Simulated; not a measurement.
# B2Ru3Er, PBE: a self-consistent calculation at fixed positions

Program: an electronic-structure code (development build), plane waves with its own PAW datasets. The cell is strained, with displaced atoms. It was generated, and needn't be a real material.

## Input

Lengths are in Å, energies in eV and positions fractional. Keys for the starting density, mixing and convergence are left out.

```yaml
crystal:
  lattice:
    - [2.771223, 4.798277, -0.000312]
    - [-2.772667, 4.799111, -0.000733]
    - [0.000232, -0.000333, 3.058962]
  atoms:
    - { symbol: B, position: [0.30152, 0.331342, 0.995884] }
    - { symbol: B, position: [0.713805, 0.639832, 0.050492] }
    - { symbol: Ru, position: [0.514608, 0.491961, 0.441302] }
    - { symbol: Ru, position: [0.491355, 0.943138, 0.450138] }
    - { symbol: Ru, position: [0.999202, 0.487623, 0.41267] }
    - { symbol: Er, position: [0.974939, 0.983761, 0.99041] }
kpoints:
  mp_grid: { grid: [4, 4, 6], shift: [0.0, 0.0, 0.5] }
magnetization:
  spin_polarized: true
scf:
  occupations: { method: fermi_dirac }
hamiltonian:
  pseudopotentials: { kind: paw }
  xc: pbe
basis:
  ecutwfc: 420
```

## Result

- Free energy: -30035.3100 eV per cell, -5005.8850 eV per atom (its zero depends on the PAW datasets)
- Energy extrapolated to zero smearing: -30035.2016 eV per cell
- Valence electrons: 76
- k-points at the start of the run: 48
- Spin: collinear
- Total spin moment of the cell: about 2.7 μB

Electrons near each atom are the smooth valence density's integral over a sphere (radii in Å: B 1.15, Ru 1.40, Er 1.40). The spheres may overlap, only waves up to 11 Å⁻¹ are summed, and the values aren't ionic charges. The spin moments are the program's own, from other spheres that don't overlap.

| Atom | Electrons | Spin moment, μB |
|---|---|---|
| B 1 | 3.03 | 0.00 |
| B 2 | 3.88 | 0.00 |
| Ru 3 | 15.41 | 0.00 |
| Ru 4 | 15.50 | 0.00 |
| Ru 5 | 15.93 | 0.01 |
| Er 6 | 19.99 | 2.65 |

Long-wave Fourier components of the smooth valence density, as its integral over the cell times exp(-iG·r), in electrons:

| h k l | d, Å | Re | Im |
|---|---|---|---|
| 0 1 0 | 4.801 | 1.83 | 4.53 |
| 1 0 0 | 4.800 | 3.87 | 3.50 |
| 1 1 0 | 4.799 | 2.88 | -2.27 |
| 0 0 1 | 3.059 | -9.45 | -11.4 |
| 1 -1 0 | 2.772 | 7.17 | 2.54 |
| 1 2 0 | 2.771 | 8.53 | 0.23 |
| 2 1 0 | 2.771 | 4.81 | 9.91 |
| 0 1 -1 | 2.580 | 18.4 | -6.62 |
| 1 1 -1 | 2.580 | 19.7 | 2.64 |
| 1 0 1 | 2.580 | 21.1 | 3.73 |
| 1 0 -1 | 2.580 | 20.3 | -0.32 |
| 0 1 1 | 2.580 | 19.7 | 5.33 |
| 1 1 1 | 2.579 | 15.6 | 12.1 |
| 0 2 0 | 2.401 | 31.9 | 9.23 |

This state isn't known to be the ground state. An open f shell has many self-consistent states, and a run often ends in a higher one.
